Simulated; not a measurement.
# Sr2As2, PBE: a self-consistent calculation at fixed positions

Program: an electronic-structure code (development build), plane waves with its own PAW datasets. The cell is a known structure type with other elements put in, then strained and with its atoms displaced. It was generated, and needn't be a real material.

## Input

Lengths are in Å, energies in eV and positions fractional. Keys for the starting density, mixing and convergence are left out.

```yaml
crystal:
  lattice:
    - [-0.001701, 3.909128, 0.020819]
    - [3.883579, -0.001701, -0.016587]
    - [1.969306, 1.918109, -6.645788]
  atoms:
    - { symbol: Sr, position: [0.00088, 0.000578, 0.99434] }
    - { symbol: Sr, position: [0.748028, 0.229896, 0.496533] }
    - { symbol: As, position: [0.511687, 0.493545, 0.995468] }
    - { symbol: As, position: [0.249292, 0.745784, 0.49524] }
kpoints:
  mp_grid: { grid: [5, 5, 3], shift: [0.0, 0.0, 0.0] }
magnetization:
  spin_polarized: false
scf:
  occupations: { method: fermi_dirac }
  lower_state_search: "off"
hamiltonian:
  pseudopotentials: { kind: paw }
  xc: pbe
basis:
  ecutwfc: 420
```

## Result

- Free energy: -16801.3301 eV per cell, -4200.3325 eV per atom (its zero depends on the PAW datasets)
- Energy extrapolated to zero smearing: -16801.2782 eV per cell
- Valence electrons: 50
- k-points at the start of the run: 38
- Spin: not polarised

Electrons near each atom are the smooth valence density's integral over a sphere (radii in Å: Sr 1.40, As 1.40). The spheres may overlap, only waves up to 11 Å⁻¹ are summed, and the values aren't ionic charges.

| Atom | Electrons |
|---|---|
| Sr 1 | 8.31 |
| Sr 2 | 8.31 |
| As 3 | 14.15 |
| As 4 | 14.15 |

Long-wave Fourier components of the smooth valence density, as the integral over the cell of the density times exp(-iG·r), in electrons:

| h k l | d, Å | Re | Im |
|---|---|---|---|
| 0 0 1 | 6.647 | 0.00 | 0.09 |
| 1 0 0 | 3.761 | -5.68 | -4.87 |
| 1 0 1 | 3.739 | -5.87 | 6.37 |
| 0 1 1 | 3.736 | -5.87 | -6.34 |
| 0 1 0 | 3.719 | -5.24 | 5.24 |
| 0 0 2 | 3.324 | 32.3 | 1.88 |
| 1 0 -1 | 2.947 | -5.13 | 6.21 |
| 0 1 2 | 2.933 | -5.43 | 4.75 |
| 1 0 2 | 2.916 | -4.99 | -4.90 |
| 0 1 -1 | 2.908 | -5.88 | -5.69 |
| 1 -1 0 | 2.756 | -0.03 | -0.43 |
| 1 1 1 | 2.754 | 0.07 | -1.16 |
| 1 -1 -1 | 2.558 | 25.1 | -2.37 |
| 1 1 0 | 2.546 | 25.1 | 0.45 |

This state isn't known to be the ground state.
